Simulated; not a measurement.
# NaScO2, PBE0: a self-consistent calculation at fixed positions

Program: an electronic-structure code (development build), plane waves with its own PAW datasets. The cell matches entry 1537430 of the Crystallography Open Database, at 0.994 times its volume per atom.

## Input

Lengths are in Å, energies in eV and positions fractional. Keys for the starting density, mixing and convergence are left out.

```yaml
crystal:
  lattice:
    - [3.159705, 0.0, 0.0]
    - [-1.579853, 2.736388, 0.0]
    - [0.0, -1.824256, 5.412547]
  atoms:
    - { symbol: Na, position: [0.5, 0.0, 0.5] }
    - { symbol: Sc, position: [0.0, 0.0, 0.0] }
    - { symbol: O, position: [0.262, 0.524, 0.786] }
    - { symbol: O, position: [0.738, 0.476, 0.214] }
kpoints:
  mp_grid: { grid: [5, 5, 2], shift: [0, 0, 0] }
magnetization:
  spin_polarized: false
scf:
  occupations: { method: cold, width: 0.235 }
hamiltonian:
  pseudopotentials: { kind: paw }
  xc: pbe0
basis:
  ecutwfc: 420
```

## Result

The hybrid ran on the mesh above. Its free energy and density were then corrected to a 7×7×4 mesh, by adding the change that a PBE run showed between the two meshes.

- Free energy: -4764.2600 eV per cell, -1191.0650 eV per atom (its zero depends on the PAW datasets)
- Valence electrons: 32
- k-points at the start of the run: 18
- Spin: not polarised

Electrons near each atom are the smooth valence density's integral over a sphere (radii in Å: Na 1.40, Sc 1.40, O 0.95). The spheres may overlap, only waves up to 11 Å⁻¹ are summed, and the values aren't ionic charges.

| Atom | Electrons |
|---|---|
| Na 1 | 8.49 |
| Sc 2 | 9.88 |
| O 3 | 5.75 |
| O 4 | 5.75 |

Long-wave Fourier components of the smooth valence density, as its integral over the cell times exp(-iG·r), in electrons:

| h k l | d, Å | Re | Im |
|---|---|---|---|
| 0 0 1 | 5.412 | 3.39 | 0.00 |
| 0 0 2 | 2.706 | 4.46 | 0.00 |
| 0 1 -1 | 2.698 | -1.36 | 0.00 |
| 1 0 0 | 2.698 | -1.36 | 0.00 |
| 1 -1 0 | 2.698 | -1.36 | 0.00 |
| 0 1 0 | 2.593 | 3.61 | 0.00 |
| 1 0 -1 | 2.593 | 3.61 | 0.00 |
| 1 -1 1 | 2.593 | 3.61 | 0.00 |
| 0 1 -2 | 2.269 | 17.5 | 0.00 |
| 1 0 1 | 2.269 | 17.5 | 0.00 |
| 1 -1 -1 | 2.269 | 17.5 | 0.00 |
| 0 1 1 | 2.093 | -3.60 | 0.00 |
| 1 0 -2 | 2.093 | -3.60 | 0.00 |
| 1 -1 2 | 2.093 | -3.60 | 0.00 |

This state isn't known to be the ground state.
